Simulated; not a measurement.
# K, PBE: a self-consistent calculation at fixed positions

Program: an electronic-structure code (development build), plane waves with its own PAW datasets. The system is an isolated atom, molecule or cluster in a periodic box.

## Input

Lengths are in Å, energies in eV and positions fractional. Keys for the starting density, mixing and convergence are left out.

```yaml
crystal:
  lattice:
    - [6.252834, 0.0, 0.0]
    - [0.0, 5.268379, 0.0]
    - [0.0, 0.0, 9.537736]
  atoms:
    - { symbol: K, position: [0.001718, 0.382113, 0.935961] }
kpoints:
  mp_grid: { grid: [1, 1, 1], shift: [0.0, 0.0, 0.0] }
magnetization:
  spin_polarized: false
scf:
  occupations: { method: fermi_dirac }
  lower_state_search: "off"
hamiltonian:
  pseudopotentials: { kind: paw }
  xc: pbe
basis:
  ecutwfc: 420
```

## Result

- Free energy: -1537.7950 eV per cell, -1537.7950 eV per atom (its zero depends on the PAW datasets)
- Energy extrapolated to zero smearing: -1537.7257 eV per cell
- Valence electrons: 9
- k-points at the start of the run: 1
- Spin: not polarised

Electrons near each atom are the smooth valence density's integral over a sphere (radii in Å: K 1.40). The spheres may overlap, only waves up to 11 Å⁻¹ are summed, and the values aren't ionic charges.

| Atom | Electrons |
|---|---|
| K 1 | 7.78 |

Long-wave Fourier components of the smooth valence density, as its integral over the cell times exp(-iG·r), in electrons:

| h k l | d, Å | Re | Im |
|---|---|---|---|
| 0 0 1 | 9.538 | 7.57 | 3.22 |
| 1 0 0 | 6.253 | 7.32 | -0.08 |
| 0 1 0 | 5.268 | -5.07 | -4.64 |
| 1 0 1 | 5.229 | 6.42 | 2.65 |
| 1 0 -1 | 5.229 | 6.36 | -2.79 |
| 0 0 2 | 4.769 | 4.72 | 4.91 |
| 0 1 1 | 4.612 | -2.72 | -5.97 |
| 0 1 -1 | 4.612 | -6.19 | -2.18 |
| 1 1 0 | 4.029 | -4.59 | -4.11 |
| 1 -1 0 | 4.029 | -4.50 | 4.21 |
| 1 0 2 | 3.792 | 4.22 | 4.29 |
| 1 0 -2 | 3.792 | 4.12 | -4.38 |
| 1 1 1 | 3.711 | -2.50 | -5.34 |
| 1 1 -1 | 3.711 | -5.58 | -1.90 |

This state isn't known to be the ground state.
